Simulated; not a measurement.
# F6FeNb, PBE: a self-consistent calculation at fixed positions

Program: an electronic-structure code (development build), plane waves with its own PAW datasets. The cell matches entry 1000244 of the Crystallography Open Database, at 1.004 times its volume per atom.

## Input

Lengths are in Å, energies in eV and positions fractional. Keys for the starting density, mixing and convergence are left out.

```yaml
crystal:
  lattice:
    - [2.70088709, 1.55935648, 4.72185081]
    - [-2.70088709, 1.55935648, 4.72185081]
    - [0.0, -3.11871295, 4.72185081]
  atoms:
    - { symbol: F, position: [0.3557, 0.1713, 0.7379] }
    - { symbol: F, position: [0.7379, 0.3557, 0.1713] }
    - { symbol: F, position: [0.1713, 0.7379, 0.3557] }
    - { symbol: F, position: [0.6443, 0.8287, 0.2621] }
    - { symbol: F, position: [0.2621, 0.6443, 0.8287] }
    - { symbol: F, position: [0.8287, 0.2621, 0.6443] }
    - { symbol: Fe, position: [0.0, 0.0, 0.0] }
    - { symbol: Nb, position: [0.5, 0.5, 0.5] }
kpoints:
  mp_grid: { grid: [4, 4, 4], shift: [0.0, 0.0, 0.0] }
magnetization:
  spin_polarized: true
scf:
  occupations: { method: methfessel_paxton, width: 0.0176 }
hamiltonian:
  pseudopotentials: { kind: paw }
  xc: pbe
basis:
  ecutwfc: 420
```

## Result

- Free energy: -13886.8703 eV per cell, -1735.8588 eV per atom (its zero depends on the PAW datasets)
- Energy extrapolated to zero smearing: -13886.8703 eV per cell
- Valence electrons: 71
- k-points at the start of the run: 36 (the crystal's symmetry wasn't imposed)
- Spin: collinear
- Total spin moment of the cell: about 3.0 μB

Electrons near each atom are the smooth valence density's integral over a sphere (radii in Å: F 0.96, Fe 1.40, Nb 1.40). The spheres may overlap, only waves up to 11 Å⁻¹ are summed, and the values aren't ionic charges. The spin moments are the program's own, from other spheres that don't overlap.

| Atom | Electrons | Spin moment, μB |
|---|---|---|
| F 1 | 6.76 | 0.02 |
| F 2 | 6.76 | 0.02 |
| F 3 | 6.76 | 0.02 |
| F 4 | 6.76 | 0.02 |
| F 5 | 6.76 | 0.02 |
| F 6 | 6.76 | 0.02 |
| Fe 7 | 15.20 | 3.20 |
| Nb 8 | 12.37 | -0.31 |

Long-wave Fourier components of the smooth valence density, as its integral over the cell times exp(-iG·r), in electrons:

| h k l | d, Å | Re | Im |
|---|---|---|---|
| 1 1 1 | 4.722 | 0.57 | 0.00 |
| 1 0 0 | 4.442 | 1.49 | 0.00 |
| 0 1 0 | 4.442 | 1.50 | 0.00 |
| 0 0 1 | 4.442 | 1.53 | 0.00 |
| 1 0 1 | 3.904 | 29.3 | 0.00 |
| 0 1 1 | 3.904 | 29.4 | 0.00 |
| 1 1 0 | 3.904 | 29.4 | 0.00 |
| 2 1 1 | 2.824 | 10.3 | 0.00 |
| 1 2 1 | 2.824 | 10.3 | 0.00 |
| 1 1 2 | 2.824 | 10.4 | 0.00 |
| 1 -1 0 | 2.701 | 3.75 | 0.00 |
| 0 1 -1 | 2.701 | 3.80 | 0.00 |
| 1 0 -1 | 2.701 | 3.78 | 0.00 |
| 2 1 2 | 2.423 | 5.66 | 0.00 |

This state isn't known to be the ground state.
